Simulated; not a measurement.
# ScMn3Al8, PBE: a self-consistent calculation at fixed positions

Program: an electronic-structure code (development build), plane waves with its own PAW datasets. The cell is a crystal's, with a point defect. It was generated, and needn't be a real material.

## Input

Lengths are in Å, energies in eV and positions fractional. Keys for the starting density, mixing and convergence are left out.

```yaml
crystal:
  lattice:
    - [0.001389, 0.082844, 4.874238]
    - [4.482022, -4.473707, 2.366543]
    - [4.275524, 4.268598, -2.364135]
  atoms:
    - { symbol: Sc, position: [0.998023, 0.003809, 0.995472] }
    - { symbol: Mn, position: [0.502056, 0.004146, 0.503769] }
    - { symbol: Mn, position: [0.508423, 0.504407, 0.002976] }
    - { symbol: Mn, position: [0.009062, 0.997786, 0.50037] }
    - { symbol: Al, position: [0.493819, 0.777354, 0.775632] }
    - { symbol: Al, position: [0.28494, 0.210475, 0.778692] }
    - { symbol: Al, position: [0.51915, 0.207948, 0.224849] }
    - { symbol: Al, position: [0.719624, 0.775838, 0.214604] }
    - { symbol: Al, position: [0.003075, 0.332641, 0.335852] }
    - { symbol: Al, position: [0.338484, 0.662861, 0.336751] }
    - { symbol: Al, position: [0.006581, 0.659982, 0.664869] }
    - { symbol: Al, position: [0.667295, 0.330095, 0.661561] }
kpoints:
  mp_grid: { grid: [4, 3, 3], shift: [0.5, 0.5, 0.5] }
magnetization:
  spin_polarized: false
scf:
  occupations: { method: fermi_dirac }
  lower_state_search: "off"
hamiltonian:
  pseudopotentials: { kind: paw }
  xc: pbe
basis:
  ecutwfc: 420
```

## Result

- Free energy: -18134.5495 eV per cell, -1511.2125 eV per atom (its zero depends on the PAW datasets)
- Energy extrapolated to zero smearing: -18134.3820 eV per cell
- Valence electrons: 80
- k-points at the start of the run: 18
- Spin: not polarised

Electrons near each atom are the smooth valence density's integral over a sphere (radii in Å: Sc 1.40, Mn 1.40, Al 1.40). The spheres may overlap, only waves up to 11 Å⁻¹ are summed, and the values aren't ionic charges.

| Atom | Electrons |
|---|---|
| Sc 1 | 9.50 |
| Mn 2 | 14.98 |
| Mn 3 | 14.69 |
| Mn 4 | 14.98 |
| Al 5 | 2.45 |
| Al 6 | 2.42 |
| Al 7 | 2.42 |
| Al 8 | 2.40 |
| Al 9 | 2.23 |
| Al 10 | 2.23 |
| Al 11 | 2.20 |
| Al 12 | 2.26 |

Long-wave Fourier components of the smooth valence density, as its integral over the cell times exp(-iG·r), in electrons:

| h k l | d, Å | Re | Im |
|---|---|---|---|
| 0 1 0 | 6.360 | 20.7 | -0.03 |
| 0 0 1 | 6.070 | -6.98 | 0.38 |
| 0 1 -1 | 4.407 | -27.9 | -0.36 |
| 0 1 1 | 4.375 | -27.8 | 1.24 |
| 1 0 0 | 4.325 | -6.36 | 0.28 |
| 1 1 0 | 4.260 | 18.7 | -1.22 |
| 1 0 -1 | 4.254 | -6.39 | 1.21 |
| 1 1 -1 | 4.205 | 18.5 | -0.82 |
| 0 2 0 | 3.180 | 35.3 | -1.52 |
| 1 -1 0 | 3.143 | 16.7 | -0.91 |
| 1 -1 -1 | 3.109 | 16.8 | 1.13 |
| 1 0 1 | 3.073 | -4.14 | 1.31 |
| 1 2 0 | 3.068 | -4.28 | 1.35 |
| 1 2 -1 | 3.053 | -4.39 | 0.42 |

This state isn't known to be the ground state.
